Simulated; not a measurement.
# Sr4N8Si4, a composed functional: a self-consistent calculation at fixed positions

Program: an electronic-structure code (development build), plane waves with its own PAW datasets. The cell is strained, with displaced atoms. It was generated, and needn't be a real material. It carries a charge of -1 e.

## Input

Lengths are in Å, energies in eV and positions fractional. Keys for the starting density, mixing and convergence are left out.

```yaml
crystal:
  lattice:
    - [6.104611, 0.019447, -0.007109]
    - [0.023803, 7.449769, -0.038437]
    - [-2.247646, -0.033639, 5.060974]
  atoms:
    - { symbol: Sr, position: [0.341433, 0.573602, 0.167572] }
    - { symbol: Sr, position: [0.661889, 0.073599, 0.326436] }
    - { symbol: Sr, position: [0.660034, 0.426038, 0.824233] }
    - { symbol: Sr, position: [0.337473, 0.927675, 0.674564] }
    - { symbol: "N", position: [0.210367, 0.594639, 0.579987] }
    - { symbol: "N", position: [0.78846, 0.084948, 0.911496] }
    - { symbol: "N", position: [0.789673, 0.413247, 0.41656] }
    - { symbol: "N", position: [0.210694, 0.910826, 0.086964] }
    - { symbol: Si, position: [0.09839, 0.138416, 0.06606] }
    - { symbol: Si, position: [0.900327, 0.642925, 0.434073] }
    - { symbol: Si, position: [0.895925, 0.858451, 0.934715] }
    - { symbol: Si, position: [0.105282, 0.360704, 0.569637] }
    - { symbol: "N", position: [0.216329, 0.223828, 0.380917] }
    - { symbol: "N", position: [0.785969, 0.72119, 0.114999] }
    - { symbol: "N", position: [0.781168, 0.779105, 0.60727] }
    - { symbol: "N", position: [0.215955, 0.274502, 0.891124] }
kpoints:
  mp_grid: { grid: [3, 3, 4], shift: [0.5, 0.5, 0.0] }
magnetization:
  spin_polarized: false
scf:
  occupations: { method: gaussian, width: 0.0193 }
  lower_state_search: "off"
hamiltonian:
  pseudopotentials: { kind: paw }
  xc: { exchange: { rpbe: 0.59, b88: 0.41 }, correlation: pbesol }
total_charge: -1
basis:
  ecutwfc: 420
```

## Result

- Free energy: -19904.3320 eV per cell, -1244.0208 eV per atom (its zero depends on the PAW datasets)
- Energy extrapolated to zero smearing: -19904.3308 eV per cell
- Valence electrons: 97
- k-points at the start of the run: 19
- Spin: not polarised

Electrons near each atom are the smooth valence density's integral over a sphere (radii in Å: Sr 1.40, N 1.02, Si 1.40). The spheres may overlap, only waves up to 11 Å⁻¹ are summed, and the values aren't ionic charges.

| Atom | Electrons |
|---|---|
| Sr 1 | 8.12 |
| Sr 2 | 8.12 |
| Sr 3 | 8.12 |
| Sr 4 | 8.13 |
| N 5 | 5.08 |
| N 6 | 5.11 |
| N 7 | 5.07 |
| N 8 | 5.09 |
| Si 9 | 5.65 |
| Si 10 | 5.65 |
| Si 11 | 5.53 |
| Si 12 | 5.33 |
| N 13 | 5.14 |
| N 14 | 5.14 |
| N 15 | 5.13 |
| N 16 | 5.11 |

Long-wave Fourier components of the smooth valence density, as the integral over the cell of the density times exp(-iG·r), in electrons:

| h k l | d, Å | Re | Im |
|---|---|---|---|
| 0 1 0 | 7.449 | 0.26 | 0.29 |
| 1 0 0 | 5.576 | 0.79 | 0.03 |
| 0 0 1 | 5.058 | 0.08 | -0.21 |
| 1 0 -1 | 4.857 | -0.01 | -0.27 |
| 1 1 0 | 4.468 | -1.54 | 0.05 |
| 1 -1 0 | 4.461 | 1.89 | -0.20 |
| 0 1 -1 | 4.205 | 4.07 | -0.40 |
| 0 1 1 | 4.165 | 4.17 | -0.12 |
| 1 1 -1 | 4.090 | 4.64 | -0.44 |
| 1 -1 -1 | 4.048 | 5.00 | 0.57 |
| 0 2 0 | 3.725 | 4.50 | -0.18 |
| 1 0 1 | 3.161 | -0.22 | -0.58 |
| 1 2 0 | 3.100 | -8.27 | 0.45 |
| 1 -2 0 | 3.095 | -7.89 | 0.52 |

This state isn't known to be the ground state.
